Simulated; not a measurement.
# ThAs, r2SCAN: a self-consistent calculation at fixed positions

Program: an electronic-structure code (development build), plane waves with its own PAW datasets. The cell matches entry 9008741 of the Crystallography Open Database, at 0.980 times its volume per atom.

## Input

Lengths are in Å, energies in eV and positions fractional. Keys for the starting density, mixing and convergence are left out.

```yaml
crystal:
  lattice:
    - [0.0, 2.966197, 2.966197]
    - [2.966197, 0.0, 2.966197]
    - [2.966197, 2.966197, 0.0]
  atoms:
    - { symbol: Th, position: [0.0, 0.0, 0.0] }
    - { symbol: As, position: [0.5, 0.5, 0.5] }
kpoints:
  mp_grid: { grid: [5, 5, 5], shift: [0.0, 0.0, 0.0] }
magnetization:
  spin_polarized: false
scf:
  occupations: { method: fermi_dirac }
  lower_state_search: "off"
hamiltonian:
  pseudopotentials: { kind: paw }
  xc: r2scan
basis:
  ecutwfc: 500
```

## Result

- Free energy: -18112.3549 eV per cell, -9056.1774 eV per atom (its zero depends on the PAW datasets)
- Energy extrapolated to zero smearing: -18112.3345 eV per cell
- Valence electrons: 27
- k-points at the start of the run: 10
- Spin: not polarised

Electrons near each atom are the smooth valence density's integral over a sphere (radii in Å: Th 1.40, As 1.40). The spheres may overlap, only waves up to 11 Å⁻¹ are summed, and the values aren't ionic charges.

| Atom | Electrons |
|---|---|
| Th 1 | 8.52 |
| As 2 | 14.45 |

Long-wave Fourier components of the smooth valence density, as its integral over the cell times exp(-iG·r), in electrons:

| h k l | d, Å | Re | Im |
|---|---|---|---|
| 0 0 1 | 3.425 | -6.19 | 0.00 |
| 0 1 0 | 3.425 | -6.19 | 0.00 |
| 1 0 0 | 3.425 | -6.19 | 0.00 |
| 1 1 1 | 3.425 | -6.19 | 0.00 |
| 0 1 1 | 2.966 | 13.7 | 0.00 |
| 1 0 1 | 2.966 | 13.7 | 0.00 |
| 1 1 0 | 2.966 | 13.7 | 0.00 |
| 0 1 -1 | 2.097 | 8.78 | 0.00 |
| 1 0 -1 | 2.097 | 8.78 | 0.00 |
| 1 1 2 | 2.097 | 8.78 | 0.00 |
| 1 2 1 | 2.097 | 8.78 | 0.00 |
| 1 -1 0 | 2.097 | 8.78 | 0.00 |
| 2 1 1 | 2.097 | 8.78 | 0.00 |
| 0 1 2 | 1.789 | -5.76 | 0.00 |

This state isn't known to be the ground state.
